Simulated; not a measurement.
# C2F2H2, revPBE: a self-consistent calculation at fixed positions

Program: an electronic-structure code (development build), plane waves with its own PAW datasets. The system is an isolated atom, molecule or cluster in a periodic box.

## Input

Lengths are in Å, energies in eV and positions fractional. Keys for the starting density, mixing and convergence are left out.

```yaml
crystal:
  lattice:
    - [12.471465, 0.0, 0.0]
    - [0.0, 12.181444, 0.0]
    - [0.0, 0.0, 12.486276]
  atoms:
    - { symbol: C, position: [0.497495822, 0.475366911, 0.539967224] }
    - { symbol: C, position: [0.485364124, 0.536147268, 0.449551581] }
    - { symbol: F, position: [0.414513362, 0.419326896, 0.575837878] }
    - { symbol: F, position: [0.590424454, 0.477046013, 0.590910298] }
    - { symbol: H, position: [0.552188613, 0.580673104, 0.417954767] }
    - { symbol: H, position: [0.409575546, 0.535321242, 0.409089702] }
kpoints:
  mp_grid: { grid: [1, 1, 1], shift: [0.0, 0.0, 0.0] }
magnetization:
  spin_polarized: false
scf:
  occupations: { method: gaussian, width: 0.0471 }
  lower_state_search: "off"
hamiltonian:
  pseudopotentials: { kind: paw }
  xc: revpbe
basis:
  ecutwfc: 420
```

## Result

- Free energy: -2153.8879 eV per cell, -358.9813 eV per atom (its zero depends on the PAW datasets)
- Energy extrapolated to zero smearing: -2153.8879 eV per cell
- Valence electrons: 24
- k-points at the start of the run: 1
- Spin: not polarised

Electrons near each atom are the smooth valence density's integral over a sphere (radii in Å: C 1.06, F 0.96, H 0.66). The spheres may overlap, only waves up to 11 Å⁻¹ are summed, and the values aren't ionic charges.

| Atom | Electrons |
|---|---|
| C 1 | 5.42 |
| C 2 | 4.61 |
| F 3 | 6.86 |
| F 4 | 6.85 |
| H 5 | 0.89 |
| H 6 | 0.89 |

Long-wave Fourier components of the smooth valence density, as its integral over the cell times exp(-iG·r), in electrons:

| h k l | d, Å | Re | Im |
|---|---|---|---|
| 0 0 1 | 12.486 | -21.0 | 5.67 |
| 1 0 0 | 12.472 | -21.2 | -0.44 |
| 0 1 0 | 12.181 | -22.2 | -3.39 |
| 1 0 1 | 8.824 | 18.0 | -4.08 |
| 1 0 -1 | 8.824 | 19.2 | 5.21 |
| 0 1 1 | 8.719 | 22.1 | -2.31 |
| 0 1 -1 | 8.719 | 16.6 | 8.14 |
| 1 1 0 | 8.714 | 18.4 | 2.80 |
| 1 -1 0 | 8.714 | 20.7 | -2.74 |
| 1 1 1 | 7.146 | -17.8 | 1.19 |
| 1 1 -1 | 7.146 | -14.5 | -6.36 |
| 1 -1 1 | 7.146 | -15.0 | 6.97 |
| 1 -1 -1 | 7.146 | -21.3 | -2.61 |
| 0 0 2 | 6.243 | 13.2 | -9.32 |

This state isn't known to be the ground state.
